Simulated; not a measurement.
# O8Cl2Cs2, LDA: a self-consistent calculation at fixed positions

Program: an electronic-structure code (development build), plane waves with its own PAW datasets. The cell is a slab in vacuum. It was generated, and needn't be a real material.

## Input

Lengths are in Å, energies in eV and positions fractional. Keys for the starting density, mixing and convergence are left out.

```yaml
crystal:
  lattice:
    - [7.681484, 0.0, 0.0]
    - [-0.219637, 8.070182, 0.0]
    - [0.0, 0.0, 19.44233638]
  atoms:
    - { symbol: O, position: [0.127157, 0.267983, 0.5171821] }
    - { symbol: O, position: [0.375809, 0.647616, 0.43719026] }
    - { symbol: O, position: [0.368347, 0.138889, 0.4406369] }
    - { symbol: O, position: [0.62226, 0.743798, 0.5112509] }
    - { symbol: O, position: [0.626309, 0.464237, 0.47978953] }
    - { symbol: O, position: [0.386944, 0.063989, 0.56280975] }
    - { symbol: O, position: [0.386036, 0.567402, 0.56189358] }
    - { symbol: O, position: [0.132242, 0.946709, 0.48476231] }
    - { symbol: Cl, position: [0.257614, 0.10083, 0.4985887] }
    - { symbol: Cl, position: [0.493155, 0.599105, 0.49470051] }
    - { symbol: Cs, position: [0.769078, 0.107579, 0.49402195] }
    - { symbol: Cs, position: [0.96905, 0.584986, 0.48976693] }
kpoints:
  mp_grid: { grid: [3, 3, 1], shift: [0.5, 0.5, 0.0] }
magnetization:
  spin_polarized: false
scf:
  occupations: { method: fermi_dirac }
  lower_state_search: "off"
hamiltonian:
  pseudopotentials: { kind: paw }
  xc: lda
efield:
  axis: 3
  dipole_correction: true
  amplitude: -0.057
basis:
  ecutwfc: 420
```

## Result

- Free energy: -17523.6939 eV per cell, -1460.3078 eV per atom (its zero depends on the PAW datasets)
- Energy extrapolated to zero smearing: -17523.6939 eV per cell
- Valence electrons: 80
- k-points at the start of the run: 5
- Spin: not polarised

Electrons near each atom are the smooth valence density's integral over a sphere (radii in Å: O 0.95, Cl 1.28, Cs 1.40). The spheres may overlap, only waves up to 11 Å⁻¹ are summed, and the values aren't ionic charges.

| Atom | Electrons |
|---|---|
| O 1 | 5.50 |
| O 2 | 5.78 |
| O 3 | 5.87 |
| O 4 | 5.76 |
| O 5 | 5.76 |
| O 6 | 5.57 |
| O 7 | 5.67 |
| O 8 | 5.67 |
| Cl 9 | 8.67 |
| Cl 10 | 9.29 |
| Cs 11 | 6.67 |
| Cs 12 | 6.68 |

Long-wave Fourier components of the smooth valence density, as its integral over the cell times exp(-iG·r), in electrons:

| h k l | d, Å | Re | Im |
|---|---|---|---|
| 0 0 1 | 19.442 | -76.9 | -1.25 |
| 0 0 2 | 9.721 | 68.2 | 2.38 |
| 0 1 0 | 8.070 | -1.43 | 0.06 |
| 1 0 0 | 7.679 | -15.6 | -14.1 |
| 0 1 1 | 7.454 | 1.90 | 0.41 |
| 0 1 -1 | 7.454 | 0.85 | -0.48 |
| 1 0 1 | 7.142 | 14.6 | 12.4 |
| 1 0 -1 | 7.142 | 13.9 | 13.1 |
| 0 0 3 | 6.481 | -55.5 | -3.30 |
| 0 1 2 | 6.209 | -2.18 | -0.83 |
| 0 1 -2 | 6.209 | -0.26 | 0.78 |
| 1 0 2 | 6.026 | -11.2 | -8.70 |
| 1 0 -2 | 6.026 | -9.80 | -9.88 |
| 1 -1 0 | 5.640 | 11.8 | -1.56 |

This state isn't known to be the ground state.
